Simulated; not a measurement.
# NaGdSe2, a composed functional: a self-consistent calculation at fixed positions

Program: an electronic-structure code (development build), plane waves with its own PAW datasets. The cell is a known structure type with other elements put in, at an estimated volume. It was generated, and needn't be a real material.

## Input

Lengths are in Å, energies in eV and positions fractional. Keys for the starting density, mixing and convergence are left out.

```yaml
crystal:
  lattice:
    - [2.080058, 3.602763, 0.0]
    - [-2.080058, 3.602763, 0.0]
    - [-2.080058, 1.200918, 6.867539]
  atoms:
    - { symbol: Na, position: [0.0, 0.0, 0.0] }
    - { symbol: Gd, position: [0.5, 0.0, 0.5], spin: 7.0 }
    - { symbol: Se, position: [0.24332, 0.51336, 0.72996] }
    - { symbol: Se, position: [0.75668, 0.48664, 0.27004] }
kpoints:
  mp_grid: { grid: [3, 3, 2], shift: [0, 0, 0] }
magnetization:
  spin_polarized: true
scf:
  occupations: { method: fermi_dirac }
hamiltonian:
  pseudopotentials: { kind: paw }
  xc: { exchange: pbe, correlation: pbe, exx: { coeff: 0.234 } }
basis:
  ecutwfc: 420
```

## Result

The hybrid ran on the mesh above. Its free energy and density were then corrected to a 5×5×3 mesh, by adding the change that a PBE run showed between the two meshes.

- Free energy: -21768.0596 eV per cell, -5442.0149 eV per atom (its zero depends on the PAW datasets)
- Valence electrons: 59
- k-points at the start of the run: 8
- Spin: collinear
- Total spin moment of the cell: about 7.0 μB

Electrons near each atom are the smooth valence density's integral over a sphere (radii in Å: Na 1.40, Gd 1.40, Se 1.40). The spheres may overlap, only waves up to 11 Å⁻¹ are summed, and the values aren't ionic charges. The spin moments are the program's own, from other spheres that don't overlap.

| Atom | Electrons | Spin moment, μB |
|---|---|---|
| Na 1 | 8.25 | 0.00 |
| Gd 2 | 15.60 | 7.00 |
| Se 3 | 15.16 | -0.03 |
| Se 4 | 15.16 | -0.03 |

Long-wave Fourier components of the smooth valence density, as its integral over the cell times exp(-iG·r), in electrons:

| h k l | d, Å | Re | Im |
|---|---|---|---|
| 0 0 1 | 6.867 | -11.2 | 0.00 |
| 1 1 0 | 3.549 | -3.63 | 0.00 |
| 0 1 1 | 3.549 | -3.63 | 0.00 |
| 1 0 0 | 3.549 | -3.63 | 0.00 |
| 0 0 2 | 3.434 | -4.52 | 0.00 |
| 0 1 0 | 3.401 | -5.22 | 0.00 |
| 1 0 -1 | 3.401 | -5.22 | 0.00 |
| 1 1 1 | 3.401 | -5.22 | 0.00 |
| 1 1 -1 | 2.952 | 38.2 | 0.00 |
| 0 1 2 | 2.952 | 38.2 | 0.00 |
| 1 0 1 | 2.952 | 38.2 | 0.00 |
| 0 1 -1 | 2.712 | 1.20 | 0.00 |
| 1 0 -2 | 2.712 | 1.20 | 0.00 |
| 1 1 2 | 2.712 | 1.20 | 0.00 |

This state isn't known to be the ground state.
